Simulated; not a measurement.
# S8Pd4, r2SCAN with spin-orbit coupling: a self-consistent calculation at fixed positions

Program: an electronic-structure code (development build), plane waves with its own PAW datasets. The cell is a known structure type with other elements put in, then strained and with its atoms displaced. It was generated, and needn't be a real material.

## Input

Lengths are in Å, energies in eV and positions fractional. Keys for the starting density, mixing and convergence are left out.

```yaml
crystal:
  lattice:
    - [5.587276, 0.05171, -0.15566]
    - [0.05171, 5.670324, -0.065259]
    - [-0.15566, -0.065259, 5.830522]
  atoms:
    - { symbol: S, position: [0.397449, 0.387726, 0.397901] }
    - { symbol: S, position: [0.127957, 0.60457, 0.848278] }
    - { symbol: S, position: [0.943586, 0.083892, 0.648054] }
    - { symbol: S, position: [0.600117, 0.88166, 0.118031] }
    - { symbol: S, position: [0.643203, 0.60999, 0.633475] }
    - { symbol: S, position: [0.897412, 0.351544, 0.09354] }
    - { symbol: S, position: [0.169989, 0.860191, 0.376939] }
    - { symbol: S, position: [0.392479, 0.067898, 0.852899] }
    - { symbol: Pd, position: [0.011875, 0.003426, 0.976867] }
    - { symbol: Pd, position: [0.500907, 0.041557, 0.499304] }
    - { symbol: Pd, position: [0.484399, 0.535404, 0.002683] }
    - { symbol: Pd, position: [0.993828, 0.467836, 0.516587] }
kpoints:
  mp_grid: { grid: [3, 3, 3], shift: [0.5, 0.5, 0.5] }
magnetization:
  noncollinear: true
  spin_orbit: true
scf:
  occupations: { method: fermi_dirac, width: 0.0226 }
hamiltonian:
  pseudopotentials: { kind: paw_fr }
  xc: r2scan
basis:
  ecutwfc: 500
```

## Result

- Free energy: -35155.5260 eV per cell, -2929.6272 eV per atom (its zero depends on the PAW datasets)
- Energy extrapolated to zero smearing: -35155.5203 eV per cell
- Valence electrons: 120
- k-points at the start of the run: 14
- Spin: spinor wavefunctions, with every site's spin moment under 0.01 μB

Electrons near each atom are the smooth valence density's integral over a sphere (radii in Å: S 1.32, Pd 1.40). The spheres may overlap, only waves up to 11 Å⁻¹ are summed, and the values aren't ionic charges.

| Atom | Electrons |
|---|---|
| S 1 | 5.60 |
| S 2 | 5.68 |
| S 3 | 5.84 |
| S 4 | 5.61 |
| S 5 | 5.47 |
| S 6 | 5.46 |
| S 7 | 5.42 |
| S 8 | 5.66 |
| Pd 9 | 18.05 |
| Pd 10 | 17.94 |
| Pd 11 | 17.74 |
| Pd 12 | 17.76 |

Long-wave Fourier components of the smooth valence density, as its integral over the cell times exp(-iG·r), in electrons:

| h k l | d, Å | Re | Im |
|---|---|---|---|
| 0 0 1 | 5.823 | -0.21 | 6.58 |
| 0 1 0 | 5.669 | 1.20 | -2.55 |
| 1 0 0 | 5.580 | -0.44 | -4.34 |
| 1 0 -1 | 4.143 | 0.49 | -6.64 |
| 0 1 -1 | 4.107 | 1.23 | 7.41 |
| 0 1 1 | 4.018 | 1.40 | 9.23 |
| 1 1 0 | 4.012 | 1.14 | -5.52 |
| 1 -1 0 | 3.942 | -1.40 | 2.72 |
| 1 0 1 | 3.924 | 0.48 | 4.35 |
| 1 1 -1 | 3.391 | 40.1 | -3.90 |
| 1 -1 -1 | 3.300 | 37.7 | 5.53 |
| 1 -1 1 | 3.230 | 38.7 | 8.48 |
| 1 1 1 | 3.223 | 40.5 | -4.37 |
| 0 0 2 | 2.911 | 44.1 | 0.58 |

This state isn't known to be the ground state.
